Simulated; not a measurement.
# Hg2Cs4F4, r2SCAN: a self-consistent calculation at fixed positions

Program: an electronic-structure code (development build), plane waves with its own PAW datasets. The cell is a slab in vacuum. It was generated, and needn't be a real material.

## Input

Lengths are in Å, energies in eV and positions fractional. Keys for the starting density, mixing and convergence are left out.

```yaml
crystal:
  lattice:
    - [8.098442, 0.0, 0.0]
    - [0.691826, -9.884286, 0.0]
    - [0.0, 0.0, 16.438148]
  atoms:
    - { symbol: Hg, position: [0.50756, 0.499898, 0.073056] }
    - { symbol: Hg, position: [0.995555, 0.999413, 0.069903] }
    - { symbol: Cs, position: [0.58381, 0.829744, 0.211898] }
    - { symbol: Cs, position: [0.367235, 0.170422, 0.20646] }
    - { symbol: Cs, position: [0.103614, 0.665686, 0.210832] }
    - { symbol: Cs, position: [0.864751, 0.319559, 0.210199] }
    - { symbol: F, position: [0.760134, 0.595833, 0.060265] }
    - { symbol: F, position: [0.220343, 0.413595, 0.068913] }
    - { symbol: F, position: [0.258872, 0.905597, 0.070784] }
    - { symbol: F, position: [0.72616, 0.090464, 0.07046] }
kpoints:
  mp_grid: { grid: [3, 2, 1], shift: [0.0, 0.0, 0.0] }
magnetization:
  spin_polarized: false
scf:
  occupations: { method: gaussian, width: 0.1211 }
  lower_state_search: "off"
hamiltonian:
  pseudopotentials: { kind: paw }
  xc: r2scan
basis:
  ecutwfc: 500
```

## Result

- Free energy: -53637.9670 eV per cell, -5363.7967 eV per atom (its zero depends on the PAW datasets)
- Energy extrapolated to zero smearing: -53637.9613 eV per cell
- Valence electrons: 104
- k-points at the start of the run: 4
- Spin: not polarised

Electrons near each atom are the smooth valence density's integral over a sphere (radii in Å: Hg 1.40, Cs 1.40, F 0.96). The spheres may overlap, only waves up to 11 Å⁻¹ are summed, and the values aren't ionic charges.

| Atom | Electrons |
|---|---|
| Hg 1 | 18.44 |
| Hg 2 | 18.44 |
| Cs 3 | 6.65 |
| Cs 4 | 6.65 |
| Cs 5 | 6.65 |
| Cs 6 | 6.65 |
| F 7 | 6.63 |
| F 8 | 6.62 |
| F 9 | 6.64 |
| F 10 | 6.63 |

Long-wave Fourier components of the smooth valence density, as its integral over the cell times exp(-iG·r), in electrons:

| h k l | d, Å | Re | Im |
|---|---|---|---|
| 0 0 1 | 16.438 | 70.2 | -61.3 |
| 0 1 0 | 9.884 | 0.10 | 0.20 |
| 0 1 1 | 8.471 | -0.33 | -0.01 |
| 0 1 -1 | 8.471 | 0.13 | 0.49 |
| 0 0 2 | 8.219 | 15.9 | -64.7 |
| 1 0 0 | 8.079 | -0.27 | 0.74 |
| 1 0 1 | 7.250 | -0.14 | 1.86 |
| 1 0 -1 | 7.250 | 0.57 | 0.35 |
| 1 1 0 | 6.481 | 24.4 | -1.50 |
| 0 1 2 | 6.320 | -0.79 | 0.50 |
| 0 1 -2 | 6.320 | 0.07 | 0.85 |
| 1 -1 0 | 6.052 | 22.6 | -0.44 |
| 1 1 1 | 6.029 | 25.7 | -7.15 |
| 1 1 -1 | 6.029 | 27.9 | 6.13 |

This state isn't known to be the ground state.
